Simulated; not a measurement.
# Se2Yb2, PBE: a self-consistent calculation at fixed positions

Program: an electronic-structure code (development build), plane waves with its own PAW datasets. The cell matches entry 1527370 of the Crystallography Open Database, at 0.973 times its volume per atom.

## Input

Lengths are in Å, energies in eV and positions fractional. Keys for the starting density, mixing and convergence are left out.

```yaml
crystal:
  lattice:
    - [2.80391642, 2.80391642, 5.60783283]
    - [5.60783283, 2.80391642, 2.80391642]
    - [2.80391642, 5.60783283, 2.80391642]
  atoms:
    - { symbol: Se, position: [0.25, 0.25, 0.25] }
    - { symbol: Se, position: [0.75, 0.75, 0.75] }
    - { symbol: Yb, position: [0.0, 0.0, 0.0], spin: 1.0 }
    - { symbol: Yb, position: [0.5, 0.5, 0.5], spin: 1.0 }
kpoints:
  mp_grid: { grid: [5, 5, 5], shift: [0.0, 0.0, 0.0] }
magnetization:
  spin_polarized: true
scf:
  occupations: { method: tetrahedron }
hamiltonian:
  pseudopotentials: { kind: paw }
  xc: pbe
basis:
  ecutwfc: 420
```

## Result

- Free energy: -38535.6288 eV per cell, -9633.9072 eV per atom (its zero depends on the PAW datasets)
- Valence electrons: 80
- k-points at the start of the run: 19
- Spin: collinear, with every site's spin moment under 0.01 μB

Electrons near each atom are the smooth valence density's integral over a sphere (radii in Å: Se 1.40, Yb 1.40). The spheres may overlap, only waves up to 11 Å⁻¹ are summed, and the values aren't ionic charges.

| Atom | Electrons |
|---|---|
| Se 1 | 15.28 |
| Se 2 | 15.28 |
| Yb 3 | 22.20 |
| Yb 4 | 22.20 |

Long-wave Fourier components of the smooth valence density, as its integral over the cell times exp(-iG·r), in electrons:

| h k l | d, Å | Re | Im |
|---|---|---|---|
| 2 2 2 | 3.238 | 11.4 | 0.00 |
| 1 0 1 | 3.238 | 11.4 | 0.00 |
| 1 1 0 | 3.238 | 11.4 | 0.00 |
| 0 1 1 | 3.238 | 11.4 | 0.00 |
| 1 2 1 | 2.804 | 52.5 | 0.00 |
| 2 1 1 | 2.804 | 52.5 | 0.00 |
| 1 1 2 | 2.804 | 52.5 | 0.00 |
| 3 3 2 | 1.983 | 39.0 | 0.00 |
| 2 3 3 | 1.983 | 39.0 | 0.00 |
| 3 2 3 | 1.983 | 39.0 | 0.00 |
| 0 1 -1 | 1.983 | 39.0 | 0.00 |
| 1 -1 0 | 1.983 | 39.0 | 0.00 |
| 1 0 -1 | 1.983 | 39.0 | 0.00 |
| 3 4 3 | 1.691 | 6.50 | 0.00 |

This state isn't known to be the ground state.
